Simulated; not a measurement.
# As4Th2, a composed functional: a self-consistent calculation at fixed positions

Program: an electronic-structure code (development build), plane waves with its own PAW datasets. The cell is a known structure type with other elements put in, at an estimated volume, with no exact symmetry. It was generated, and needn't be a real material.

## Input

Lengths are in Å, energies in eV and positions fractional. Keys for the starting density, mixing and convergence are left out.

```yaml
crystal:
  lattice:
    - [4.12092527, -0.02647929, 0.02347419]
    - [-0.02647929, 3.9853146, -0.04013511]
    - [0.04926256, -0.08422989, 8.58446518]
  atoms:
    - { symbol: As, position: [0.004511, 0.007088, 0.993063] }
    - { symbol: As, position: [0.492859, 0.491102, 0.007734] }
    - { symbol: As, position: [0.484266, 0.007719, 0.637636] }
    - { symbol: As, position: [0.019992, 0.495693, 0.357083] }
    - { symbol: Th, position: [0.508283, 0.003385, 0.284334] }
    - { symbol: Th, position: [0.987463, 0.498964, 0.721518] }
kpoints:
  mp_grid: { grid: [5, 5, 2], shift: [0.5, 0.5, 0.5] }
magnetization:
  spin_polarized: false
scf:
  occupations: { method: cold, width: 0.0766 }
  lower_state_search: "off"
hamiltonian:
  pseudopotentials: { kind: paw }
  xc: { exchange: r2scan, correlation: pbe }
basis:
  ecutwfc: 500
```

## Result

- Free energy: -45948.3054 eV per cell, -7658.0509 eV per atom (its zero depends on the PAW datasets)
- Energy extrapolated to zero smearing: -45948.3045 eV per cell
- Valence electrons: 84
- k-points at the start of the run: 25
- Spin: not polarised

Electrons near each atom are the smooth valence density's integral over a sphere (radii in Å: As 1.40, Th 1.40). The spheres may overlap, only waves up to 11 Å⁻¹ are summed, and the values aren't ionic charges.

| Atom | Electrons |
|---|---|
| As 1 | 14.04 |
| As 2 | 14.03 |
| As 3 | 14.35 |
| As 4 | 14.36 |
| Th 5 | 8.53 |
| Th 6 | 8.52 |

Long-wave Fourier components of the smooth valence density, as its integral over the cell times exp(-iG·r), in electrons:

| h k l | d, Å | Re | Im |
|---|---|---|---|
| 0 0 1 | 8.583 | 6.18 | -0.30 |
| 0 0 2 | 4.291 | 7.26 | 0.18 |
| 1 0 0 | 4.120 | -0.05 | -2.75 |
| 0 1 0 | 3.985 | 0.01 | -2.25 |
| 1 0 1 | 3.731 | 0.11 | -5.20 |
| 1 0 -1 | 3.698 | 0.95 | 6.63 |
| 0 1 -1 | 3.642 | -0.57 | -8.75 |
| 0 1 1 | 3.587 | -0.37 | 7.77 |
| 1 0 2 | 2.989 | -0.47 | 18.0 |
| 1 0 -2 | 2.956 | -0.98 | -19.4 |
| 0 1 -2 | 2.949 | 0.98 | 14.3 |
| 0 1 2 | 2.892 | 0.55 | -15.7 |
| 1 -1 0 | 2.883 | -6.76 | -0.04 |
| 0 0 3 | 2.861 | 40.1 | 0.51 |

This state isn't known to be the ground state.
